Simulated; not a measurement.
# Cd2Br4Cu, r2SCAN: a self-consistent calculation at fixed positions

Program: an electronic-structure code (development build), plane waves with its own PAW datasets. The cell is a crystal's, with a point defect. It was generated, and needn't be a real material.

## Input

Lengths are in Å, energies in eV and positions fractional. Keys for the starting density, mixing and convergence are left out.

```yaml
crystal:
  lattice:
    - [6.180568, 3.285597, -0.031751]
    - [-2.19737, 3.523201, 0.023083]
    - [0.025394, -2.292142, 6.062402]
  atoms:
    - { symbol: Cd, position: [0.009427, 0.985164, 0.003324] }
    - { symbol: Cd, position: [0.508082, 0.506748, 0.000908] }
    - { symbol: Br, position: [0.126505, 0.408868, 0.742735] }
    - { symbol: Br, position: [0.647935, 0.835598, 0.736351] }
    - { symbol: Br, position: [0.391671, 0.132287, 0.257924] }
    - { symbol: Br, position: [0.849383, 0.598915, 0.243129] }
    - { symbol: Cu, position: [0.278926, 0.627837, 0.541905] }
kpoints:
  mp_grid: { grid: [3, 5, 3], shift: [0.0, 0.5, 0.5] }
magnetization:
  spin_polarized: false
scf:
  occupations: { method: fermi_dirac, width: 0.0959 }
  lower_state_search: "off"
hamiltonian:
  pseudopotentials: { kind: paw }
  xc: r2scan
total_charge: 2
basis:
  ecutwfc: 500
```

## Result

- Free energy: -34356.7708 eV per cell, -4908.1101 eV per atom (its zero depends on the PAW datasets)
- Energy extrapolated to zero smearing: -34356.6816 eV per cell
- Valence electrons: 85
- k-points at the start of the run: 23
- Spin: not polarised

Electrons near each atom are the smooth valence density's integral over a sphere (radii in Å: Cd 1.40, Br 1.40, Cu 1.40). The spheres may overlap, only waves up to 11 Å⁻¹ are summed, and the values aren't ionic charges.

| Atom | Electrons |
|---|---|
| Cd 1 | 18.41 |
| Cd 2 | 18.47 |
| Br 3 | 6.13 |
| Br 4 | 5.95 |
| Br 5 | 5.98 |
| Br 6 | 5.95 |
| Cu 7 | 18.18 |

Long-wave Fourier components of the smooth valence density, as its integral over the cell times exp(-iG·r), in electrons:

| h k l | d, Å | Re | Im |
|---|---|---|---|
| 1 0 0 | 6.847 | -3.76 | -15.9 |
| 0 0 1 | 6.068 | 17.8 | 4.03 |
| 1 0 -1 | 5.062 | -1.48 | 15.7 |
| 1 0 1 | 4.154 | 7.73 | 15.5 |
| 0 1 0 | 3.933 | -13.1 | 14.2 |
| 0 1 -1 | 3.907 | 15.2 | -4.85 |
| 1 -1 0 | 3.613 | 21.0 | 9.86 |
| 2 0 0 | 3.423 | 13.0 | 2.12 |
| 1 1 -1 | 3.396 | 20.2 | -11.9 |
| 1 -1 1 | 3.391 | 20.4 | -16.6 |
| 2 0 -1 | 3.269 | 30.3 | -3.19 |
| 1 1 0 | 3.239 | 27.9 | 7.33 |
| 0 0 2 | 3.034 | 28.2 | -8.83 |
| 1 0 -2 | 3.001 | 4.63 | -13.7 |

This state isn't known to be the ground state.
